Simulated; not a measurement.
# In2Te4K2, a composed functional: a self-consistent calculation at fixed positions

Program: an electronic-structure code (development build), plane waves with its own PAW datasets. The cell is disordered. It was generated, and needn't be a real material.

## Input

Lengths are in Å, energies in eV and positions fractional. Keys for the starting density, mixing and convergence are left out.

```yaml
crystal:
  lattice:
    - [6.835561, -0.05202, -0.390515]
    - [-0.590535, 7.967753, -0.146916]
    - [-0.181264, 0.641978, 5.607645]
  atoms:
    - { symbol: In, position: [0.70757, 0.740944, 0.186112] }
    - { symbol: In, position: [0.346728, 0.999598, 0.380357] }
    - { symbol: Te, position: [0.559388, 0.067175, 0.882682] }
    - { symbol: Te, position: [0.963635, 0.845055, 0.675645] }
    - { symbol: Te, position: [0.143009, 0.191767, 0.923872] }
    - { symbol: Te, position: [0.857408, 0.482906, 0.860911] }
    - { symbol: K, position: [0.366479, 0.588708, 0.701801] }
    - { symbol: K, position: [0.827303, 0.226483, 0.387328] }
kpoints:
  mp_grid: { grid: [3, 3, 3], shift: [0.5, 0.0, 0.0] }
magnetization:
  spin_polarized: false
scf:
  occupations: { method: fermi_dirac }
  lower_state_search: "off"
hamiltonian:
  pseudopotentials: { kind: paw }
  xc: { exchange: r2scan, correlation: pbe }
basis:
  ecutwfc: 500
```

## Result

- Free energy: -42288.1493 eV per cell, -5286.0187 eV per atom (its zero depends on the PAW datasets)
- Energy extrapolated to zero smearing: -42288.1001 eV per cell
- Valence electrons: 108
- k-points at the start of the run: 14
- Spin: not polarised

Electrons near each atom are the smooth valence density's integral over a sphere (radii in Å: In 1.40, Te 1.40, K 1.40). The spheres may overlap, only waves up to 11 Å⁻¹ are summed, and the values aren't ionic charges.

| Atom | Electrons |
|---|---|
| In 1 | 11.26 |
| In 2 | 11.28 |
| Te 3 | 14.06 |
| Te 4 | 14.01 |
| Te 5 | 14.02 |
| Te 6 | 14.06 |
| K 7 | 7.82 |
| K 8 | 7.85 |

Long-wave Fourier components of the smooth valence density, as the integral over the cell of the density times exp(-iG·r), in electrons:

| h k l | d, Å | Re | Im |
|---|---|---|---|
| 0 1 0 | 7.932 | 17.8 | -1.03 |
| 1 0 0 | 6.802 | 7.26 | 11.2 |
| 0 0 1 | 5.601 | 13.3 | 22.6 |
| 1 -1 0 | 5.358 | -0.51 | -10.3 |
| 1 1 0 | 4.988 | -20.3 | -13.0 |
| 0 1 1 | 4.785 | -3.22 | -18.1 |
| 1 0 -1 | 4.510 | -3.41 | -6.20 |
| 0 1 -1 | 4.391 | -7.37 | -5.85 |
| 1 0 1 | 4.159 | 3.02 | 17.9 |
| 1 -1 -1 | 4.142 | -2.25 | 4.54 |
| 0 2 0 | 3.966 | 3.01 | -11.3 |
| 1 1 -1 | 3.731 | -8.41 | -12.2 |
| 1 1 1 | 3.719 | -35.4 | -3.72 |
| 1 -1 1 | 3.648 | 7.88 | 0.72 |

This state isn't known to be the ground state.
